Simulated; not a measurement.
# O6Cu3LuBa2, a composed functional: a self-consistent calculation at fixed positions

Program: an electronic-structure code (development build), plane waves with its own PAW datasets. The cell matches entry 1534028 of the Crystallography Open Database, at 1.024 times its volume per atom.

## Input

Lengths are in Å, energies in eV and positions fractional. Keys for the starting density, mixing and convergence are left out.

```yaml
crystal:
  lattice:
    - [3.87093282, 0.0, 0.0]
    - [0.0, 3.87093282, 0.0]
    - [0.0, 0.0, 11.9366951]
  atoms:
    - { symbol: O, position: [0.0, 0.0, 0.1521] }
    - { symbol: O, position: [0.0, 0.0, 0.8479] }
    - { symbol: Cu, position: [0.0, 0.0, 0.3636] }
    - { symbol: Cu, position: [0.0, 0.0, 0.6364] }
    - { symbol: Lu, position: [0.5, 0.5, 0.5] }
    - { symbol: Ba, position: [0.5, 0.5, 0.1957] }
    - { symbol: Ba, position: [0.5, 0.5, 0.8043] }
    - { symbol: Cu, position: [0.0, 0.0, 0.0] }
    - { symbol: O, position: [0.0, 0.5, 0.3816] }
    - { symbol: O, position: [0.5, 0.0, 0.3816] }
    - { symbol: O, position: [0.0, 0.5, 0.6184] }
    - { symbol: O, position: [0.5, 0.0, 0.6184] }
kpoints:
  mp_grid: { grid: [5, 5, 2], shift: [0.0, 0.0, 0.5] }
magnetization:
  spin_polarized: false
scf:
  occupations: { method: fermi_dirac }
  lower_state_search: "off"
hamiltonian:
  pseudopotentials: { kind: paw }
  xc:
    exchange: { pbe: { weight: 1.0, kappa: 0.934, mu: 0.1278 } }
    correlation: lda
basis:
  ecutwfc: 420
```

## Result

- Free energy: -49800.3194 eV per cell, -4150.0266 eV per atom (its zero depends on the PAW datasets)
- Energy extrapolated to zero smearing: -49800.2800 eV per cell
- Valence electrons: 138
- k-points at the start of the run: 6
- Spin: not polarised

Electrons near each atom are the smooth valence density's integral over a sphere (radii in Å: O 0.95, Cu 1.40, Lu 1.40, Ba 1.40). The spheres may overlap, only waves up to 11 Å⁻¹ are summed, and the values aren't ionic charges.

| Atom | Electrons |
|---|---|
| O 1 | 5.65 |
| O 2 | 5.65 |
| Cu 3 | 19.12 |
| Cu 4 | 19.12 |
| Lu 5 | 22.88 |
| Ba 6 | 7.39 |
| Ba 7 | 7.39 |
| Cu 8 | 19.12 |
| O 9 | 5.70 |
| O 10 | 5.70 |
| O 11 | 5.70 |
| O 12 | 5.70 |

Long-wave Fourier components of the smooth valence density, as its integral over the cell times exp(-iG·r), in electrons:

| h k l | d, Å | Re | Im |
|---|---|---|---|
| 0 0 1 | 11.937 | -34.4 | 0.00 |
| 0 0 2 | 5.968 | 21.4 | 0.00 |
| 0 0 3 | 3.979 | 17.1 | 0.00 |
| 0 1 0 | 3.871 | 28.6 | 0.00 |
| 1 0 0 | 3.871 | 28.6 | 0.00 |
| 0 1 1 | 3.682 | 17.0 | 0.00 |
| 0 1 -1 | 3.682 | 17.0 | 0.00 |
| 1 0 1 | 3.682 | 17.0 | 0.00 |
| 1 0 -1 | 3.682 | 17.0 | 0.00 |
| 0 1 2 | 3.248 | -4.21 | 0.00 |
| 0 1 -2 | 3.248 | -4.21 | 0.00 |
| 1 0 2 | 3.248 | -4.21 | 0.00 |
| 1 0 -2 | 3.248 | -4.21 | 0.00 |
| 0 0 4 | 2.984 | -19.5 | 0.00 |

This state isn't known to be the ground state.
